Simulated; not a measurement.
# Y2Fe2O6, r2SCAN: a self-consistent calculation at fixed positions

Program: an electronic-structure code (development build), plane waves with its own PAW datasets. The cell is a known structure type with other elements put in, at an estimated volume. It was generated, and needn't be a real material.

## Input

Lengths are in Å, energies in eV and positions fractional. Keys for the starting density, mixing and convergence are left out.

```yaml
crystal:
  lattice:
    - [0.0, 5.457044, 0.0]
    - [5.457044, 0.0, 0.0]
    - [2.728522, 2.728522, -3.862131]
  atoms:
    - { symbol: "Y", position: [0.75, 0.25, 0.5] }
    - { symbol: "Y", position: [0.25, 0.75, 0.5] }
    - { symbol: Fe, position: [0.0, 0.0, 0.0], spin: 4.0 }
    - { symbol: Fe, position: [0.5, 0.5, 0.0], spin: -4.0 }
    - { symbol: O, position: [0.25, 0.25, 0.5] }
    - { symbol: O, position: [0.75, 0.75, 0.5] }
    - { symbol: O, position: [0.7284, 0.2284, 0.0] }
    - { symbol: O, position: [0.2284, 0.2716, 0.0] }
    - { symbol: O, position: [0.2716, 0.7716, 0.0] }
    - { symbol: O, position: [0.7716, 0.7284, 0.0] }
kpoints:
  mp_grid: { grid: [4, 4, 5], shift: [0.5, 0.5, 0.5] }
magnetization:
  spin_polarized: true
scf:
  occupations: { method: fermi_dirac, width: 0.0409 }
hamiltonian:
  pseudopotentials: { kind: paw }
  xc: r2scan
basis:
  ecutwfc: 500
```

## Result

- Free energy: -20112.4545 eV per cell, -2011.2454 eV per atom (its zero depends on the PAW datasets)
- Energy extrapolated to zero smearing: -20112.4545 eV per cell
- Valence electrons: 90
- k-points at the start of the run: 40
- Spin: collinear
- Total spin moment of the cell: about 0.0 μB

Electrons near each atom are the smooth valence density's integral over a sphere (radii in Å: Y 1.40, Fe 1.40, O 0.95). The spheres may overlap, only waves up to 11 Å⁻¹ are summed, and the values aren't ionic charges. The spin moments are the program's own, from other spheres that don't overlap.

| Atom | Electrons | Spin moment, μB |
|---|---|---|
| Y 1 | 8.51 | 0.00 |
| Y 2 | 8.51 | 0.00 |
| Fe 3 | 16.57 | 3.74 |
| Fe 4 | 16.57 | -3.74 |
| O 5 | 5.76 | 0.00 |
| O 6 | 5.76 | 0.00 |
| O 7 | 5.76 | 0.00 |
| O 8 | 5.76 | 0.00 |
| O 9 | 5.76 | 0.00 |
| O 10 | 5.76 | 0.00 |

Long-wave Fourier components of the smooth valence density, as the integral over the cell of the density times exp(-iG·r), in electrons:

| h k l | d, Å | Re | Im |
|---|---|---|---|
| 0 0 1 | 3.862 | 22.5 | 0.00 |
| 1 1 1 | 3.859 | 22.0 | 0.00 |
| 1 -1 0 | 3.859 | 22.0 | 0.00 |
| 1 1 0 | 2.730 | 21.6 | 0.00 |
| 1 1 2 | 2.730 | 21.6 | 0.00 |
| 1 -1 1 | 2.730 | 21.6 | 0.00 |
| 1 -1 -1 | 2.730 | 21.6 | 0.00 |
| 0 2 1 | 2.728 | 22.6 | 0.00 |
| 2 0 1 | 2.728 | 22.6 | 0.00 |
| 1 2 1 | 2.327 | 3.95 | 0.00 |
| 1 2 2 | 2.327 | 3.95 | 0.00 |
| 1 -2 0 | 2.327 | -3.95 | 0.00 |
| 1 -2 -1 | 2.327 | -3.95 | 0.00 |
| 2 1 1 | 2.327 | -3.95 | 0.00 |

This state isn't known to be the ground state.
